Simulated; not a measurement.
# TiRh3, a composed functional: a self-consistent calculation at fixed positions

Program: an electronic-structure code (development build), plane waves with its own PAW datasets. The cell is a known structure type with other elements put in, at an estimated volume. It was generated, and needn't be a real material.

## Input

Lengths are in Å, energies in eV and positions fractional. Keys for the starting density, mixing and convergence are left out.

```yaml
crystal:
  lattice:
    - [3.72976, 0.0, 0.0]
    - [0.0, 3.72976, 0.0]
    - [0.0, 0.0, 3.72976]
  atoms:
    - { symbol: Ti, position: [0.0, 0.0, 0.0] }
    - { symbol: Rh, position: [0.0, 0.5, 0.5] }
    - { symbol: Rh, position: [0.5, 0.0, 0.5] }
    - { symbol: Rh, position: [0.5, 0.5, 0.0] }
kpoints:
  mp_grid: { grid: [5, 5, 5], shift: [0.5, 0.5, 0.5] }
magnetization:
  spin_polarized: false
scf:
  occupations: { method: fermi_dirac, width: 0.1493 }
  lower_state_search: "off"
hamiltonian:
  pseudopotentials: { kind: paw }
  xc:
    exchange: { pbe: { weight: 1.0, kappa: 0.566, mu: 0.1003 } }
    correlation: lda
basis:
  ecutwfc: 420
```

## Result

- Free energy: -21569.1693 eV per cell, -5392.2923 eV per atom (its zero depends on the PAW datasets)
- Energy extrapolated to zero smearing: -21569.0480 eV per cell
- Valence electrons: 63
- k-points at the start of the run: 10
- Spin: not polarised

Electrons near each atom are the smooth valence density's integral over a sphere (radii in Å: Ti 1.40, Rh 1.40). The spheres may overlap, only waves up to 11 Å⁻¹ are summed, and the values aren't ionic charges.

| Atom | Electrons |
|---|---|
| Ti 1 | 11.42 |
| Rh 2 | 16.71 |
| Rh 3 | 16.71 |
| Rh 4 | 16.71 |

Long-wave Fourier components of the smooth valence density, as its integral over the cell times exp(-iG·r), in electrons:

| h k l | d, Å | Re | Im |
|---|---|---|---|
| 0 0 1 | 3.730 | -3.96 | 0.00 |
| 0 1 0 | 3.730 | -3.96 | 0.00 |
| 1 0 0 | 3.730 | -3.96 | 0.00 |
| 0 1 1 | 2.637 | -2.98 | 0.00 |
| 0 1 -1 | 2.637 | -2.98 | 0.00 |
| 1 0 1 | 2.637 | -2.98 | 0.00 |
| 1 0 -1 | 2.637 | -2.98 | 0.00 |
| 1 1 0 | 2.637 | -2.98 | 0.00 |
| 1 -1 0 | 2.637 | -2.98 | 0.00 |
| 1 1 1 | 2.153 | 27.5 | 0.00 |
| 1 1 -1 | 2.153 | 27.5 | 0.00 |
| 1 -1 1 | 2.153 | 27.5 | 0.00 |
| 1 -1 -1 | 2.153 | 27.5 | 0.00 |
| 0 0 2 | 1.865 | 22.1 | 0.00 |

This state isn't known to be the ground state.
